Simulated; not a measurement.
# S4Rb4Mn2, PBE +U: a self-consistent calculation at fixed positions

Program: an electronic-structure code (development build), plane waves with its own PAW datasets. The cell is a slab in vacuum. It was generated, and needn't be a real material.

## Input

Lengths are in Å, energies in eV and positions fractional. Keys for the starting density, mixing and convergence are left out.

```yaml
crystal:
  lattice:
    - [8.049017, 0.0, 0.0]
    - [3.072103, -6.346878, 0.0]
    - [0.0, 0.0, 14.401149]
  atoms:
    - { symbol: S, position: [0.649737, 0.326788, 0.153227] }
    - { symbol: S, position: [0.974775, 0.8103, 0.235709] }
    - { symbol: S, position: [0.166615, 0.088425, 0.042505] }
    - { symbol: S, position: [0.475772, 0.080498, 0.354034] }
    - { symbol: Rb, position: [0.056233, 0.32305, 0.257336] }
    - { symbol: Rb, position: [0.579884, 0.872536, 0.142084] }
    - { symbol: Rb, position: [0.388844, 0.65602, 0.336394] }
    - { symbol: Rb, position: [0.248595, 0.526962, 0.050946] }
    - { symbol: Mn, position: [0.736551, 0.125851, 0.306417], spin: 4.5 }
    - { symbol: Mn, position: [0.902531, 0.045811, 0.103111], spin: -4.5 }
kpoints:
  mp_grid: { grid: [3, 3, 1], shift: [0.0, 0.0, 0.0] }
magnetization:
  spin_polarized: true
scf:
  occupations: { method: fermi_dirac }
hamiltonian:
  pseudopotentials: { kind: paw }
  xc: pbe
  hubbard: { projectors: atomic, sites: [{ species: Mn, l: d, u_eff: 4.18 }] }
basis:
  ecutwfc: 420
```

## Result

- Free energy: -24479.4372 eV per cell, -2447.9437 eV per atom (its zero depends on the PAW datasets)
- Energy extrapolated to zero smearing: -24479.4340 eV per cell
- Valence electrons: 90
- k-points at the start of the run: 5
- Spin: collinear
- Total spin moment of the cell: about 0.0 μB

Electrons near each atom are the smooth valence density's integral over a sphere (radii in Å: S 1.32, Rb 1.40, Mn 1.40). The spheres may overlap, only waves up to 11 Å⁻¹ are summed, and the values aren't ionic charges. The spin moments are the program's own, from other spheres that don't overlap.

| Atom | Electrons | Spin moment, μB |
|---|---|---|
| S 1 | 5.39 | 0.00 |
| S 2 | 5.36 | -0.01 |
| S 3 | 5.23 | 0.01 |
| S 4 | 5.25 | -0.02 |
| Rb 5 | 7.46 | 0.00 |
| Rb 6 | 7.47 | -0.01 |
| Rb 7 | 7.45 | 0.00 |
| Rb 8 | 7.45 | 0.00 |
| Mn 9 | 13.95 | 4.21 |
| Mn 10 | 14.10 | -4.09 |

Long-wave Fourier components of the smooth valence density, as its integral over the cell times exp(-iG·r), in electrons:

| h k l | d, Å | Re | Im |
|---|---|---|---|
| 0 0 1 | 14.401 | 21.3 | -64.8 |
| 1 0 0 | 7.245 | 4.27 | 9.76 |
| 0 0 2 | 7.201 | -17.3 | -12.5 |
| 1 0 1 | 6.472 | 26.1 | -3.98 |
| 1 0 -1 | 6.472 | -1.18 | -0.42 |
| 0 1 0 | 6.347 | 21.9 | -12.7 |
| 1 1 0 | 6.334 | 18.4 | 14.8 |
| 0 1 1 | 5.808 | -3.90 | -17.7 |
| 0 1 -1 | 5.808 | 15.5 | 14.7 |
| 1 1 1 | 5.798 | 18.4 | -11.9 |
| 1 1 -1 | 5.798 | -5.16 | 13.5 |
| 1 0 2 | 5.107 | 5.02 | -28.0 |
| 1 0 -2 | 5.107 | -3.45 | -1.79 |
| 0 0 3 | 4.800 | 13.2 | -9.39 |

This state isn't known to be the ground state.
